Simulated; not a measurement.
# F9Sc2, r2SCAN: a self-consistent calculation at fixed positions

Program: an electronic-structure code (development build), plane waves with its own PAW datasets. The cell is a crystal's, with a point defect. It was generated, and needn't be a real material.

## Input

Lengths are in Å, energies in eV and positions fractional. Keys for the starting density, mixing and convergence are left out.

```yaml
crystal:
  lattice:
    - [3.802359, 6.552454, 0.046768]
    - [-3.797436, 6.549612, -0.039906]
    - [0.044482, 0.002033, 3.889748]
  atoms:
    - { symbol: F, position: [0.213323, 0.210611, 0.027801] }
    - { symbol: F, position: [0.80233, 0.410077, 0.992237] }
    - { symbol: F, position: [0.55789, 0.210664, 0.004843] }
    - { symbol: F, position: [0.780278, 0.78088, 0.046432] }
    - { symbol: F, position: [0.187233, 0.611805, 0.018292] }
    - { symbol: F, position: [0.413012, 0.794124, 0.01737] }
    - { symbol: F, position: [0.503499, 0.500635, 0.500902] }
    - { symbol: F, position: [0.513377, 0.986111, 0.50426] }
    - { symbol: F, position: [0.000755, 0.507276, 0.510238] }
    - { symbol: Sc, position: [0.496382, 0.496819, 0.984472] }
    - { symbol: Sc, position: [0.489385, 0.989275, 0.007438] }
kpoints:
  mp_grid: { grid: [3, 3, 5], shift: [0.5, 0.0, 0.0] }
magnetization:
  spin_polarized: false
scf:
  occupations: { method: fermi_dirac, width: 0.0158 }
  lower_state_search: "off"
hamiltonian:
  pseudopotentials: { kind: paw }
  xc: r2scan
total_charge: 1
basis:
  ecutwfc: 500
```

## Result

- Free energy: -11567.7315 eV per cell, -1051.6120 eV per atom (its zero depends on the PAW datasets)
- Energy extrapolated to zero smearing: -11567.7107 eV per cell
- Valence electrons: 84
- k-points at the start of the run: 23
- Spin: not polarised

Electrons near each atom are the smooth valence density's integral over a sphere (radii in Å: F 0.96, Sc 1.40). The spheres may overlap, only waves up to 11 Å⁻¹ are summed, and the values aren't ionic charges.

| Atom | Electrons |
|---|---|
| F 1 | 6.50 |
| F 2 | 6.43 |
| F 3 | 6.72 |
| F 4 | 6.46 |
| F 5 | 6.44 |
| F 6 | 6.78 |
| F 7 | 6.76 |
| F 8 | 6.73 |
| F 9 | 6.19 |
| Sc 10 | 10.18 |
| Sc 11 | 10.71 |

Long-wave Fourier components of the smooth valence density, as its integral over the cell times exp(-iG·r), in electrons:

| h k l | d, Å | Re | Im |
|---|---|---|---|
| 1 0 0 | 6.575 | -29.5 | -1.04 |
| 0 1 0 | 6.571 | -10.8 | 2.10 |
| 1 1 0 | 6.551 | -12.4 | -1.20 |
| 0 0 1 | 3.889 | 32.3 | -3.07 |
| 1 -1 0 | 3.799 | -11.6 | -1.20 |
| 2 1 0 | 3.788 | -8.32 | -0.59 |
| 1 2 0 | 3.785 | -25.0 | -1.61 |
| 1 0 1 | 3.377 | -12.0 | -2.26 |
| 0 1 -1 | 3.375 | 0.29 | 1.73 |
| 1 1 1 | 3.346 | 1.22 | 1.34 |
| 1 1 -1 | 3.343 | 0.20 | -3.78 |
| 0 1 1 | 3.319 | 3.58 | -1.72 |
| 1 0 -1 | 3.318 | -10.9 | -1.94 |
| 2 0 0 | 3.288 | 18.5 | 0.25 |

This state isn't known to be the ground state.
